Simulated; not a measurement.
# BiCo3, a composed functional: a self-consistent calculation at fixed positions

Program: an electronic-structure code (development build), plane waves with its own PAW datasets. The cell is a crystal's, with a point defect. It was generated, and needn't be a real material.

## Input

Lengths are in Å, energies in eV and positions fractional. Keys for the starting density, mixing and convergence are left out.

```yaml
crystal:
  lattice:
    - [4.011289, -0.019388, -0.026193]
    - [-0.019388, 4.005676, -0.074108]
    - [-0.026193, -0.074108, 4.099116]
  atoms:
    - { symbol: Bi, position: [0.999423, 0.000517, 0.999899] }
    - { symbol: Co, position: [0.999106, 0.497733, 0.503819] }
    - { symbol: Co, position: [0.499154, 0.008344, 0.498259] }
    - { symbol: Co, position: [0.498664, 0.484845, 0.985765] }
kpoints:
  mp_grid: { grid: [5, 5, 5], shift: [0.5, 0.0, 0.5] }
magnetization:
  spin_polarized: false
scf:
  occupations: { method: fermi_dirac }
  lower_state_search: "off"
hamiltonian:
  pseudopotentials: { kind: paw }
  xc: { exchange: { b88: 0.84, rpw86: 0.16 }, correlation: pbe }
basis:
  ecutwfc: 420
```

## Result

- Free energy: -27855.4998 eV per cell, -6963.8749 eV per atom (its zero depends on the PAW datasets)
- Energy extrapolated to zero smearing: -27855.3657 eV per cell
- Valence electrons: 66
- k-points at the start of the run: 63
- Spin: not polarised

Electrons near each atom are the smooth valence density's integral over a sphere (radii in Å: Bi 1.40, Co 1.39). The spheres may overlap, only waves up to 11 Å⁻¹ are summed, and the values aren't ionic charges.

| Atom | Electrons |
|---|---|
| Bi 1 | 12.85 |
| Co 2 | 16.29 |
| Co 3 | 16.29 |
| Co 4 | 16.33 |

Long-wave Fourier components of the smooth valence density, as its integral over the cell times exp(-iG·r), in electrons:

| h k l | d, Å | Re | Im |
|---|---|---|---|
| 0 0 1 | 4.097 | -4.10 | 1.48 |
| 1 0 0 | 4.011 | -4.10 | -0.08 |
| 0 1 0 | 4.003 | -4.06 | -2.34 |
| 0 1 -1 | 2.917 | -4.74 | 1.17 |
| 1 0 -1 | 2.885 | -4.73 | 0.59 |
| 1 -1 0 | 2.848 | -4.82 | -1.63 |
| 1 0 1 | 2.847 | -4.74 | -0.74 |
| 1 1 0 | 2.819 | -4.86 | 1.61 |
| 0 1 1 | 2.812 | -4.60 | -1.87 |
| 1 1 -1 | 2.362 | 38.4 | 0.01 |
| 1 -1 1 | 2.357 | 38.3 | 0.46 |
| 1 -1 -1 | 2.320 | 37.7 | -1.18 |
| 1 1 1 | 2.285 | 37.1 | 1.62 |
| 0 0 2 | 2.048 | 33.7 | 1.50 |

This state isn't known to be the ground state.
